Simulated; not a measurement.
# Zr2Ir4, a composed functional: a self-consistent calculation at fixed positions

Program: an electronic-structure code (development build), plane waves with its own PAW datasets. The cell is strained, with displaced atoms. It was generated, and needn't be a real material.

## Input

Lengths are in Å, energies in eV and positions fractional. Keys for the starting density, mixing and convergence are left out.

```yaml
crystal:
  lattice:
    - [0.021446, 3.61959, 3.611204]
    - [3.629284, 0.01684, 3.615809]
    - [3.639027, 3.633939, 0.007097]
  atoms:
    - { symbol: Zr, position: [0.993431, 0.023257, 0.987542] }
    - { symbol: Zr, position: [0.246451, 0.219737, 0.266603] }
    - { symbol: Ir, position: [0.607376, 0.637153, 0.621486] }
    - { symbol: Ir, position: [0.091962, 0.634763, 0.656149] }
    - { symbol: Ir, position: [0.622525, 0.621308, 0.122665] }
    - { symbol: Ir, position: [0.620532, 0.129978, 0.630586] }
kpoints:
  mp_grid: { grid: [4, 4, 4], shift: [0.0, 0.0, 0.5] }
magnetization:
  spin_polarized: false
scf:
  occupations: { method: fermi_dirac, width: 0.0257 }
  lower_state_search: "off"
hamiltonian:
  pseudopotentials: { kind: paw }
  xc: { exchange: r2scan, correlation: pbe }
basis:
  ecutwfc: 500
```

## Result

- Free energy: -56179.3597 eV per cell, -9363.2266 eV per atom (its zero depends on the PAW datasets)
- Energy extrapolated to zero smearing: -56179.3500 eV per cell
- Valence electrons: 92
- k-points at the start of the run: 32
- Spin: not polarised

Electrons near each atom are the smooth valence density's integral over a sphere (radii in Å: Zr 1.40, Ir 1.40). The spheres may overlap, only waves up to 11 Å⁻¹ are summed, and the values aren't ionic charges.

| Atom | Electrons |
|---|---|
| Zr 1 | 10.09 |
| Zr 2 | 10.10 |
| Ir 3 | 16.49 |
| Ir 4 | 16.57 |
| Ir 5 | 16.53 |
| Ir 6 | 16.53 |

Long-wave Fourier components of the smooth valence density, as its integral over the cell times exp(-iG·r), in electrons:

| h k l | d, Å | Re | Im |
|---|---|---|---|
| 1 1 1 | 4.194 | -11.7 | -9.45 |
| 0 0 1 | 4.183 | -8.71 | 12.5 |
| 0 1 0 | 4.168 | -7.75 | 9.67 |
| 1 0 0 | 4.161 | -9.51 | 10.9 |
| 0 1 1 | 3.623 | -3.28 | -0.74 |
| 1 0 1 | 3.618 | 0.95 | 1.55 |
| 1 1 0 | 3.610 | -0.69 | -2.40 |
| 1 1 2 | 2.571 | 9.21 | -3.66 |
| 1 2 1 | 2.562 | 9.07 | 1.08 |
| 2 1 1 | 2.556 | 9.55 | -1.55 |
| 0 1 -1 | 2.555 | 8.93 | 0.51 |
| 1 0 -1 | 2.553 | 9.94 | -1.64 |
| 1 -1 0 | 2.549 | 9.36 | -1.16 |
| 1 2 2 | 2.191 | 15.4 | -12.3 |

This state isn't known to be the ground state.
